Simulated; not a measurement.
# Mn2As2Zn, PBE: a self-consistent calculation at fixed positions

Program: an electronic-structure code (development build), plane waves with its own PAW datasets. The cell matches entry 1536588 of the Crystallography Open Database, at 0.975 times its volume per atom.

## Input

Lengths are in Å, energies in eV and positions fractional. Keys for the starting density, mixing and convergence are left out.

```yaml
crystal:
  lattice:
    - [4.063995, 0.0, 0.0]
    - [-2.031997, 3.519524, 0.0]
    - [0.0, 0.0, 6.515875]
  atoms:
    - { symbol: Mn, position: [0.3333, 0.6667, 0.36944] }
    - { symbol: Mn, position: [0.6667, 0.3333, 0.63056] }
    - { symbol: As, position: [0.3333, 0.6667, 0.76793] }
    - { symbol: As, position: [0.6667, 0.3333, 0.23207] }
    - { symbol: Zn, position: [0.0, 0.0, 0.0] }
kpoints:
  mp_grid: { grid: [5, 5, 3], shift: [0.0, 0.0, 0.0] }
magnetization:
  spin_polarized: false
scf:
  occupations: { method: fermi_dirac }
  lower_state_search: "off"
hamiltonian:
  pseudopotentials: { kind: paw }
  xc: pbe
basis:
  ecutwfc: 420
```

## Result

- Free energy: -20826.9272 eV per cell, -4165.3854 eV per atom (its zero depends on the PAW datasets)
- Energy extrapolated to zero smearing: -20826.7796 eV per cell
- Valence electrons: 72
- k-points at the start of the run: 24
- Spin: not polarised

Electrons near each atom are the smooth valence density's integral over a sphere (radii in Å: Mn 1.40, As 1.40, Zn 1.40). The spheres may overlap, only waves up to 11 Å⁻¹ are summed, and the values aren't ionic charges.

| Atom | Electrons |
|---|---|
| Mn 1 | 14.33 |
| Mn 2 | 14.33 |
| As 3 | 14.12 |
| As 4 | 14.12 |
| Zn 5 | 10.96 |

Long-wave Fourier components of the smooth valence density, as its integral over the cell times exp(-iG·r), in electrons:

| h k l | d, Å | Re | Im |
|---|---|---|---|
| 0 0 1 | 6.516 | -4.78 | 0.00 |
| 0 1 0 | 3.519 | -13.3 | 0.00 |
| 1 0 0 | 3.519 | -13.3 | 0.00 |
| 1 -1 0 | 3.519 | -13.3 | 0.00 |
| 0 0 2 | 3.258 | -13.3 | 0.00 |
| 0 1 1 | 3.097 | 10.3 | 0.00 |
| 0 1 -1 | 3.097 | 18.8 | 0.00 |
| 1 0 1 | 3.097 | 18.8 | 0.00 |
| 1 0 -1 | 3.097 | 10.3 | 0.00 |
| 1 -1 1 | 3.097 | 10.4 | 0.00 |
| 1 -1 -1 | 3.097 | 18.8 | 0.00 |
| 0 1 2 | 2.391 | -2.32 | 0.00 |
| 0 1 -2 | 2.391 | 34.6 | 0.00 |
| 1 0 2 | 2.391 | 34.6 | 0.00 |

This state isn't known to be the ground state.
